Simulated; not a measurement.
# Ni2F4, HSE06: a self-consistent calculation at fixed positions

Program: an electronic-structure code (development build), plane waves with its own PAW datasets. The cell matches entry 9009077 of the Crystallography Open Database, at 0.984 times its volume per atom.

## Input

Lengths are in Å, energies in eV and positions fractional. Keys for the starting density, mixing and convergence are left out.

```yaml
crystal:
  lattice:
    - [4.62562847, 0.0, 0.0]
    - [0.0, 4.62562847, 0.0]
    - [0.0, 0.0, 3.06704252]
  atoms:
    - { symbol: Ni, position: [0.0, 0.0, 0.0], spin: 2.0 }
    - { symbol: Ni, position: [0.5, 0.5, 0.5], spin: 2.0 }
    - { symbol: F, position: [0.302, 0.302, 0.0] }
    - { symbol: F, position: [0.198, 0.802, 0.5] }
    - { symbol: F, position: [0.698, 0.698, 0.0] }
    - { symbol: F, position: [0.802, 0.198, 0.5] }
kpoints:
  mp_grid: { grid: [2, 2, 2], shift: [0, 0, 0] }
magnetization:
  spin_polarized: true
scf:
  occupations: { method: cold, width: 0.0113 }
  lower_state_search: full
hamiltonian:
  pseudopotentials: { kind: paw }
  xc: hse06
basis:
  ecutwfc: 420
```

## Result

The hybrid ran on the mesh above. Its free energy and density were then corrected to a 4×4×6 mesh, by adding the change that a PBE run showed between the two meshes.

- Free energy: -14911.2036 eV per cell, -2485.2006 eV per atom (its zero depends on the PAW datasets)
- Valence electrons: 64
- Spin: collinear
- Total spin moment of the cell: about 0.0 μB

Electrons near each atom are the smooth valence density's integral over a sphere (radii in Å: Ni 1.38, F 0.96). The spheres may overlap, only waves up to 11 Å⁻¹ are summed, and the values aren't ionic charges. The spin moments are the program's own, from other spheres that don't overlap.

| Atom | Electrons | Spin moment, μB |
|---|---|---|
| Ni 1 | 17.62 | -1.75 |
| Ni 2 | 17.62 | 1.75 |
| F 3 | 6.78 | 0.04 |
| F 4 | 6.78 | -0.04 |
| F 5 | 6.78 | 0.04 |
| F 6 | 6.78 | -0.04 |

Long-wave Fourier components of the smooth valence density, as its integral over the cell times exp(-iG·r), in electrons:

| h k l | d, Å | Re | Im |
|---|---|---|---|
| 1 1 0 | 3.271 | 30.1 | 0.00 |
| 1 -1 0 | 3.271 | 30.1 | 0.00 |
| 0 1 1 | 2.556 | 18.4 | 0.00 |
| 0 1 -1 | 2.556 | 18.4 | 0.00 |
| 1 0 1 | 2.556 | 18.4 | 0.00 |
| 1 0 -1 | 2.556 | 18.4 | 0.00 |
| 0 2 0 | 2.313 | 8.75 | 0.00 |
| 2 0 0 | 2.313 | 8.75 | 0.00 |
| 1 1 1 | 2.237 | -16.1 | 0.00 |
| 1 1 -1 | 2.237 | -16.1 | 0.00 |
| 1 -1 1 | 2.237 | 16.1 | 0.00 |
| 1 -1 -1 | 2.237 | 16.1 | 0.00 |
| 1 2 0 | 2.069 | 9.57 | 0.00 |
| 1 -2 0 | 2.069 | -9.57 | 0.00 |

This state isn't known to be the ground state.
